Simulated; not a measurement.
# Cl8Pa2, a composed functional: a self-consistent calculation at fixed positions

Program: an electronic-structure code (development build), plane waves with its own PAW datasets. The cell is a known structure type with other elements put in, at an estimated volume. It was generated, and needn't be a real material.

## Input

Lengths are in Å, energies in eV and positions fractional. Keys for the starting density, mixing and convergence are left out.

```yaml
crystal:
  lattice:
    - [-4.220782, 4.220782, 3.80607]
    - [4.220782, -4.220782, 3.80607]
    - [4.220782, 4.220782, -3.80607]
  atoms:
    - { symbol: Cl, position: [0.361, 0.804, 0.557] }
    - { symbol: Cl, position: [0.804, 0.747, 0.443] }
    - { symbol: Cl, position: [0.747, 0.804, 0.943] }
    - { symbol: Cl, position: [0.804, 0.361, 0.057] }
    - { symbol: Cl, position: [0.639, 0.196, 0.443] }
    - { symbol: Cl, position: [0.196, 0.639, 0.943] }
    - { symbol: Cl, position: [0.253, 0.196, 0.057] }
    - { symbol: Cl, position: [0.196, 0.253, 0.557] }
    - { symbol: Pa, position: [0.125, 0.875, 0.25] }
    - { symbol: Pa, position: [0.875, 0.125, 0.75] }
kpoints:
  mp_grid: { grid: [3, 3, 3], shift: [0.0, 0.0, 0.0] }
magnetization:
  spin_polarized: false
scf:
  occupations: { method: fermi_dirac }
  lower_state_search: "off"
hamiltonian:
  pseudopotentials: { kind: paw }
  xc: { exchange: { rpw86: 0.29, rpbe: 0.71 }, correlation: pbe }
basis:
  ecutwfc: 420
```

## Result

- Free energy: -36090.9570 eV per cell, -3609.0957 eV per atom (its zero depends on the PAW datasets)
- Energy extrapolated to zero smearing: -36090.6689 eV per cell
- Valence electrons: 82
- k-points at the start of the run: 6
- Spin: not polarised

Electrons near each atom are the smooth valence density's integral over a sphere (radii in Å: Cl 1.28, Pa 1.40). The spheres may overlap, only waves up to 11 Å⁻¹ are summed, and the values aren't ionic charges.

| Atom | Electrons |
|---|---|
| Cl 1 | 6.27 |
| Cl 2 | 6.27 |
| Cl 3 | 6.27 |
| Cl 4 | 6.27 |
| Cl 5 | 6.27 |
| Cl 6 | 6.27 |
| Cl 7 | 6.27 |
| Cl 8 | 6.27 |
| Pa 9 | 9.63 |
| Pa 10 | 9.63 |

Long-wave Fourier components of the smooth valence density, as its integral over the cell times exp(-iG·r), in electrons:

| h k l | d, Å | Re | Im |
|---|---|---|---|
| 0 1 0 | 5.653 | 13.1 | 0.00 |
| 0 1 -1 | 5.653 | -13.1 | 0.00 |
| 1 0 0 | 5.653 | 13.1 | 0.00 |
| 1 0 -1 | 5.653 | 13.1 | 0.00 |
| 1 -1 1 | 4.221 | -19.3 | 0.00 |
| 1 -1 -1 | 4.221 | 19.3 | 0.00 |
| 0 1 1 | 3.382 | -1.50 | 0.00 |
| 0 1 -2 | 3.382 | 1.50 | 0.00 |
| 1 0 1 | 3.382 | 1.50 | 0.00 |
| 1 0 -2 | 3.382 | 1.50 | 0.00 |
| 1 -2 0 | 3.382 | 1.50 | 0.00 |
| 1 -2 1 | 3.382 | 1.50 | 0.00 |
| 2 -1 0 | 3.382 | 1.50 | 0.00 |
| 2 -1 -1 | 3.382 | -1.50 | 0.00 |

This state isn't known to be the ground state.
